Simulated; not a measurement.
# Rh3LuB2, PBE: a self-consistent calculation at fixed positions

Program: an electronic-structure code (development build), plane waves with its own PAW datasets. The cell is a known structure type with other elements put in, at an estimated volume. It was generated, and needn't be a real material.

## Input

Lengths are in Å, energies in eV and positions fractional. Keys for the starting density, mixing and convergence are left out.

```yaml
crystal:
  lattice:
    - [2.69178, 4.662298, 0.0]
    - [-2.69178, 4.662298, 0.0]
    - [0.0, 0.0, 2.985258]
  atoms:
    - { symbol: Rh, position: [0.5, 0.5, 0.5] }
    - { symbol: Rh, position: [0.5, 0.0, 0.5] }
    - { symbol: Rh, position: [0.0, 0.5, 0.5] }
    - { symbol: Lu, position: [0.0, 0.0, 0.0] }
    - { symbol: B, position: [0.3333, 0.3334, 0.0] }
    - { symbol: B, position: [0.6666, 0.6667, 0.0] }
kpoints:
  mp_grid: { grid: [4, 4, 6], shift: [0.0, 0.0, 0.5] }
magnetization:
  spin_polarized: false
scf:
  occupations: { method: fermi_dirac }
  lower_state_search: "off"
hamiltonian:
  pseudopotentials: { kind: paw }
  xc: pbe
basis:
  ecutwfc: 420
```

## Result

- Free energy: -34256.9853 eV per cell, -5709.4976 eV per atom (its zero depends on the PAW datasets)
- Energy extrapolated to zero smearing: -34256.9474 eV per cell
- Valence electrons: 82
- k-points at the start of the run: 21
- Spin: not polarised

Electrons near each atom are the smooth valence density's integral over a sphere (radii in Å: Rh 1.40, Lu 1.40, B 1.15). The spheres may overlap, only waves up to 11 Å⁻¹ are summed, and the values aren't ionic charges.

| Atom | Electrons |
|---|---|
| Rh 1 | 16.78 |
| Rh 2 | 16.78 |
| Rh 3 | 16.78 |
| Lu 4 | 22.96 |
| B 5 | 3.18 |
| B 6 | 3.18 |

Long-wave Fourier components of the smooth valence density, as its integral over the cell times exp(-iG·r), in electrons:

| h k l | d, Å | Re | Im |
|---|---|---|---|
| 0 1 0 | 4.662 | 4.86 | 0.00 |
| 1 0 0 | 4.662 | 4.86 | 0.00 |
| 1 1 0 | 4.662 | 4.87 | 0.00 |
| 0 0 1 | 2.985 | -12.2 | 0.00 |
| 1 -1 0 | 2.692 | 8.44 | 0.00 |
| 1 2 0 | 2.692 | 8.44 | 0.00 |
| 2 1 0 | 2.692 | 8.44 | 0.00 |
| 0 1 1 | 2.514 | 23.3 | 0.00 |
| 0 1 -1 | 2.514 | 23.3 | 0.00 |
| 1 0 1 | 2.514 | 23.3 | 0.00 |
| 1 0 -1 | 2.514 | 23.3 | 0.00 |
| 1 1 1 | 2.514 | 23.3 | 0.00 |
| 1 1 -1 | 2.514 | 23.3 | 0.00 |
| 0 2 0 | 2.331 | 38.2 | 0.00 |

This state isn't known to be the ground state.
